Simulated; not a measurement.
# O8Fe4Mn2, PBE: a self-consistent calculation at fixed positions

Program: an electronic-structure code (development build), plane waves with its own PAW datasets. The cell is disordered. It was generated, and needn't be a real material.

## Input

Lengths are in Å, energies in eV and positions fractional. Keys for the starting density, mixing and convergence are left out.

```yaml
crystal:
  lattice:
    - [5.885924, 0.52649, -1.112006]
    - [0.096294, 5.160527, 0.97936]
    - [-0.070342, -0.089944, 5.211393]
  atoms:
    - { symbol: O, position: [0.648743, 0.291329, 0.335796] }
    - { symbol: O, position: [0.534741, 0.04915, 0.152843] }
    - { symbol: O, position: [0.23802, 0.991325, 0.958337] }
    - { symbol: O, position: [0.803186, 0.637213, 0.399403] }
    - { symbol: O, position: [0.892664, 0.925797, 0.504642] }
    - { symbol: O, position: [0.587718, 0.729572, 0.820465] }
    - { symbol: O, position: [0.873009, 0.634058, 0.801108] }
    - { symbol: O, position: [0.351407, 0.361721, 0.05175] }
    - { symbol: Fe, position: [0.233732, 0.110565, 0.364913] }
    - { symbol: Fe, position: [0.424807, 0.662777, 0.297904] }
    - { symbol: Fe, position: [0.97607, 0.276967, 0.669875] }
    - { symbol: Fe, position: [0.21722, 0.681994, 0.710574] }
    - { symbol: Mn, position: [0.539224, 0.280537, 0.736487] }
    - { symbol: Mn, position: [0.880509, 0.929319, 0.066917] }
kpoints:
  mp_grid: { grid: [3, 4, 4], shift: [0.0, 0.5, 0.0] }
magnetization:
  spin_polarized: false
scf:
  occupations: { method: gaussian, width: 0.2916 }
  lower_state_search: "off"
hamiltonian:
  pseudopotentials: { kind: paw }
  xc: pbe
basis:
  ecutwfc: 420
```

## Result

- Free energy: -30227.7000 eV per cell, -2159.1214 eV per atom (its zero depends on the PAW datasets)
- Energy extrapolated to zero smearing: -30227.1115 eV per cell
- Valence electrons: 142
- k-points at the start of the run: 24
- Spin: not polarised

Electrons near each atom are the smooth valence density's integral over a sphere (radii in Å: O 0.95, Fe 1.40, Mn 1.40). The spheres may overlap, only waves up to 11 Å⁻¹ are summed, and the values aren't ionic charges.

| Atom | Electrons |
|---|---|
| O 1 | 5.37 |
| O 2 | 5.42 |
| O 3 | 5.45 |
| O 4 | 5.41 |
| O 5 | 5.40 |
| O 6 | 5.37 |
| O 7 | 5.41 |
| O 8 | 5.47 |
| Fe 9 | 15.30 |
| Fe 10 | 15.27 |
| Fe 11 | 15.38 |
| Fe 12 | 15.40 |
| Mn 13 | 14.06 |
| Mn 14 | 14.09 |

Long-wave Fourier components of the smooth valence density, as the integral over the cell of the density times exp(-iG·r), in electrons:

| h k l | d, Å | Re | Im |
|---|---|---|---|
| 1 0 0 | 5.858 | -3.59 | -9.29 |
| 0 1 0 | 5.148 | 7.12 | -0.02 |
| 0 0 1 | 5.017 | -7.98 | 7.18 |
| 1 0 -1 | 4.294 | -1.99 | -10.1 |
| 1 1 0 | 4.090 | 13.8 | 1.51 |
| 0 1 1 | 3.986 | 15.0 | -9.44 |
| 1 -1 0 | 3.677 | 11.6 | -2.39 |
| 1 0 1 | 3.461 | -7.42 | 18.8 |
| 1 -1 -1 | 3.439 | 5.33 | 20.2 |
| 0 1 -1 | 3.298 | 3.94 | 22.2 |
| 1 1 -1 | 3.172 | 3.88 | 12.2 |
| 1 1 1 | 3.168 | -10.1 | 20.1 |
| 2 0 0 | 2.929 | 2.07 | 15.8 |
| 2 0 -1 | 2.806 | -11.6 | -5.06 |

This state isn't known to be the ground state. Spin polarisation was switched off, and a magnetic state may lie much lower.
